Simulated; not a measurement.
# Mn8Sb8, r2SCAN: a self-consistent calculation at fixed positions

Program: an electronic-structure code (development build), plane waves with its own PAW datasets. The cell is a slab in vacuum. It was generated, and needn't be a real material.

## Input

Lengths are in Å, energies in eV and positions fractional. Keys for the starting density, mixing and convergence are left out.

```yaml
crystal:
  lattice:
    - [9.875317, 0.0, 0.0]
    - [4.323722, -9.467941, 0.0]
    - [0.0, 0.0, 20.76760132]
  atoms:
    - { symbol: Mn, position: [0.136304, 0.102642, 0.57128642] }
    - { symbol: Mn, position: [0.315849, 0.566378, 0.5557411] }
    - { symbol: Mn, position: [0.694309, 0.241482, 0.45203357] }
    - { symbol: Mn, position: [0.566606, 0.799888, 0.53702532] }
    - { symbol: Mn, position: [0.253125, 0.242155, 0.4914952] }
    - { symbol: Mn, position: [0.022494, 0.787364, 0.51455239] }
    - { symbol: Mn, position: [0.654172, 0.087778, 0.59070863] }
    - { symbol: Mn, position: [0.784543, 0.53976, 0.52083144] }
    - { symbol: Sb, position: [0.982561, 0.197857, 0.44790835] }
    - { symbol: Sb, position: [0.305637, 0.807582, 0.57132339] }
    - { symbol: Sb, position: [0.662031, 0.001218, 0.45137617] }
    - { symbol: Sb, position: [0.485154, 0.435351, 0.43849018] }
    - { symbol: Sb, position: [0.068551, 0.927179, 0.40929137] }
    - { symbol: Sb, position: [0.081457, 0.511251, 0.48865504] }
    - { symbol: Sb, position: [0.677445, 0.368347, 0.58497206] }
    - { symbol: Sb, position: [0.582166, 0.63045, 0.41835914] }
kpoints:
  mp_grid: { grid: [2, 2, 1], shift: [0.5, 0.0, 0.0] }
magnetization:
  spin_polarized: false
scf:
  occupations: { method: fermi_dirac }
  lower_state_search: "off"
hamiltonian:
  pseudopotentials: { kind: paw }
  xc: r2scan
efield:
  axis: 3
  dipole_correction: true
  amplitude: 0.108
basis:
  ecutwfc: 500
```

## Result

- Free energy: -83186.1521 eV per cell, -5199.1345 eV per atom (its zero depends on the PAW datasets)
- Energy extrapolated to zero smearing: -83185.5683 eV per cell
- Valence electrons: 240
- k-points at the start of the run: 2
- Spin: not polarised

Electrons near each atom are the smooth valence density's integral over a sphere (radii in Å: Mn 1.40, Sb 1.40). The spheres may overlap, only waves up to 11 Å⁻¹ are summed, and the values aren't ionic charges.

| Atom | Electrons |
|---|---|
| Mn 1 | 13.85 |
| Mn 2 | 14.02 |
| Mn 3 | 14.49 |
| Mn 4 | 13.94 |
| Mn 5 | 13.91 |
| Mn 6 | 13.90 |
| Mn 7 | 13.72 |
| Mn 8 | 13.99 |
| Sb 9 | 13.07 |
| Sb 10 | 13.10 |
| Sb 11 | 12.93 |
| Sb 12 | 13.32 |
| Sb 13 | 12.98 |
| Sb 14 | 13.05 |
| Sb 15 | 12.94 |
| Sb 16 | 13.03 |

Long-wave Fourier components of the smooth valence density, as its integral over the cell times exp(-iG·r), in electrons:

| h k l | d, Å | Re | Im |
|---|---|---|---|
| 0 0 1 | 20.768 | -221 | 3.79 |
| 0 0 2 | 10.384 | 170 | -6.43 |
| 0 1 0 | 9.468 | -4.16 | -6.41 |
| 1 0 0 | 8.983 | -11.0 | 10.5 |
| 0 1 1 | 8.615 | 3.65 | 7.11 |
| 0 1 -1 | 8.615 | 8.64 | 3.99 |
| 1 1 0 | 8.519 | 39.1 | -7.93 |
| 1 0 1 | 8.245 | 13.9 | -14.7 |
| 1 0 -1 | 8.245 | 2.63 | -2.61 |
| 1 1 1 | 7.881 | -29.6 | 3.22 |
| 1 1 -1 | 7.881 | -33.3 | 9.58 |
| 0 1 2 | 6.996 | -3.37 | -5.59 |
| 0 1 -2 | 6.996 | -19.1 | -0.71 |
| 0 0 3 | 6.923 | -102 | 7.08 |

This state isn't known to be the ground state.
